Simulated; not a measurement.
# Mo2SnO7Rb, PBE: a self-consistent calculation at fixed positions

Program: an electronic-structure code (development build), plane waves with its own PAW datasets. The cell is a crystal's, with a point defect. It was generated, and needn't be a real material.

## Input

Lengths are in Å, energies in eV and positions fractional. Keys for the starting density, mixing and convergence are left out.

```yaml
crystal:
  lattice:
    - [5.857258, 0.029577, -0.028528]
    - [-2.903014, 5.120487, 0.077618]
    - [-0.037385, 0.095867, 7.890763]
  atoms:
    - { symbol: Mo, position: [0.348087, 0.670997, 0.237849] }
    - { symbol: Mo, position: [0.675783, 0.343895, 0.747152] }
    - { symbol: Sn, position: [0.994014, 0.003043, 0.997739] }
    - { symbol: O, position: [0.311318, 0.652038, 0.481051] }
    - { symbol: O, position: [0.675581, 0.326373, 0.50624] }
    - { symbol: Rb, position: [0.012517, 0.00539, 0.529062] }
    - { symbol: O, position: [0.159565, 0.297937, 0.185937] }
    - { symbol: O, position: [0.689468, 0.857188, 0.186937] }
    - { symbol: O, position: [0.121422, 0.833663, 0.179186] }
    - { symbol: O, position: [0.320623, 0.152852, 0.825732] }
    - { symbol: O, position: [0.847531, 0.14522, 0.836154] }
kpoints:
  mp_grid: { grid: [4, 4, 3], shift: [0.5, 0.0, 0.0] }
magnetization:
  spin_polarized: false
scf:
  occupations: { method: fermi_dirac }
  lower_state_search: "off"
hamiltonian:
  pseudopotentials: { kind: paw }
  xc: pbe
basis:
  ecutwfc: 420
```

## Result

- Free energy: -23172.9490 eV per cell, -2106.6317 eV per atom (its zero depends on the PAW datasets)
- Energy extrapolated to zero smearing: -23172.8689 eV per cell
- Valence electrons: 93
- k-points at the start of the run: 24
- Spin: not polarised

Electrons near each atom are the smooth valence density's integral over a sphere (radii in Å: Mo 1.40, Sn 1.40, O 0.95, Rb 1.40). The spheres may overlap, only waves up to 11 Å⁻¹ are summed, and the values aren't ionic charges.

| Atom | Electrons |
|---|---|
| Mo 1 | 13.09 |
| Mo 2 | 12.74 |
| Sn 3 | 12.53 |
| O 4 | 5.48 |
| O 5 | 5.48 |
| Rb 6 | 7.46 |
| O 7 | 5.60 |
| O 8 | 5.72 |
| O 9 | 5.60 |
| O 10 | 5.63 |
| O 11 | 5.69 |

Long-wave Fourier components of the smooth valence density, as its integral over the cell times exp(-iG·r), in electrons:

| h k l | d, Å | Re | Im |
|---|---|---|---|
| 0 0 1 | 7.889 | 6.60 | -4.60 |
| 0 1 0 | 5.134 | 11.8 | -5.38 |
| 1 0 0 | 5.110 | 7.67 | -3.19 |
| 1 -1 0 | 5.065 | 7.32 | 4.73 |
| 0 1 1 | 4.352 | 42.8 | 0.94 |
| 1 -1 -1 | 4.303 | -8.96 | 5.55 |
| 1 0 1 | 4.296 | -9.01 | -2.23 |
| 1 0 -1 | 4.282 | 30.8 | 0.00 |
| 0 1 -1 | 4.255 | -13.8 | -3.50 |
| 1 -1 1 | 4.223 | 33.2 | 0.59 |
| 0 0 2 | 3.944 | -9.58 | -5.15 |
| 0 1 2 | 3.166 | 18.8 | 1.71 |
| 1 -1 -2 | 3.144 | 10.3 | 1.32 |
| 1 0 2 | 3.128 | 12.3 | -1.54 |

This state isn't known to be the ground state.
